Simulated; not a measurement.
# O6NiNa2H6, a composed functional: a self-consistent calculation at fixed positions

Program: an electronic-structure code (development build), plane waves with its own PAW datasets. The cell is a known structure type with other elements put in, then strained and with its atoms displaced. It was generated, and needn't be a real material.

## Input

Lengths are in Å, energies in eV and positions fractional. Keys for the starting density, mixing and convergence are left out.

```yaml
crystal:
  lattice:
    - [2.875392, 5.143515, -0.184034]
    - [-2.857455, 5.133159, 0.056634]
    - [-0.196258, -0.059982, 4.510768]
  atoms:
    - { symbol: O, position: [0.290999, 0.74219, 0.26057] }
    - { symbol: O, position: [0.972518, 0.294167, 0.248686] }
    - { symbol: O, position: [0.726689, 0.9717, 0.264733] }
    - { symbol: O, position: [0.68441, 0.292389, 0.735418] }
    - { symbol: O, position: [0.033813, 0.68224, 0.737923] }
    - { symbol: O, position: [0.27287, 0.022821, 0.743542] }
    - { symbol: Ni, position: [0.001983, 0.994803, 0.999335] }
    - { symbol: Na, position: [0.340241, 0.334672, 0.002966] }
    - { symbol: Na, position: [0.664193, 0.664439, 0.01152] }
    - { symbol: H, position: [0.341225, 0.798076, 0.398612] }
    - { symbol: H, position: [0.856948, 0.338231, 0.42519] }
    - { symbol: H, position: [0.807702, 0.834566, 0.395834] }
    - { symbol: H, position: [0.667537, 0.186487, 0.598827] }
    - { symbol: H, position: [0.168797, 0.641736, 0.591347] }
    - { symbol: H, position: [0.202419, 0.143462, 0.591674] }
kpoints:
  mp_grid: { grid: [4, 4, 4], shift: [0.5, 0.0, 0.5] }
magnetization:
  spin_polarized: false
scf:
  occupations: { method: fermi_dirac, width: 0.0332 }
  lower_state_search: "off"
hamiltonian:
  pseudopotentials: { kind: paw }
  xc: { exchange: r2scan, correlation: pbe }
basis:
  ecutwfc: 500
```

## Result

- Free energy: -12328.6987 eV per cell, -821.9132 eV per atom (its zero depends on the PAW datasets)
- Energy extrapolated to zero smearing: -12328.6987 eV per cell
- Valence electrons: 78
- k-points at the start of the run: 32
- Spin: not polarised

Electrons near each atom are the smooth valence density's integral over a sphere (radii in Å: O 0.95, Ni 1.38, Na 1.40, H 0.66). The spheres may overlap, only waves up to 11 Å⁻¹ are summed, and the values aren't ionic charges.

| Atom | Electrons |
|---|---|
| O 1 | 6.01 |
| O 2 | 5.77 |
| O 3 | 5.90 |
| O 4 | 5.86 |
| O 5 | 5.79 |
| O 6 | 5.89 |
| Ni 7 | 17.64 |
| Na 8 | 8.46 |
| Na 9 | 8.45 |
| H 10 | 1.55 |
| H 11 | 0.92 |
| H 12 | 1.34 |
| H 13 | 1.20 |
| H 14 | 0.98 |
| H 15 | 1.32 |

Long-wave Fourier components of the smooth valence density, as its integral over the cell times exp(-iG·r), in electrons:

| h k l | d, Å | Re | Im |
|---|---|---|---|
| 1 1 0 | 5.137 | 15.0 | -0.11 |
| 1 0 0 | 5.000 | 13.7 | -0.66 |
| 0 1 0 | 4.992 | 13.7 | 0.62 |
| 0 0 1 | 4.497 | 25.3 | -0.62 |
| 1 0 -1 | 3.498 | 3.08 | 0.04 |
| 0 1 1 | 3.450 | 9.31 | -1.19 |
| 1 1 -1 | 3.427 | 9.48 | -0.29 |
| 1 1 1 | 3.342 | 3.66 | -0.14 |
| 0 1 -1 | 3.243 | 3.04 | 1.39 |
| 1 0 1 | 3.208 | 9.18 | -0.65 |
| 2 1 0 | 2.940 | 13.2 | -0.68 |
| 1 2 0 | 2.936 | 13.7 | -0.63 |
| 1 -1 0 | 2.858 | 13.0 | -1.68 |
| 2 2 0 | 2.568 | -2.50 | -0.90 |

This state isn't known to be the ground state.
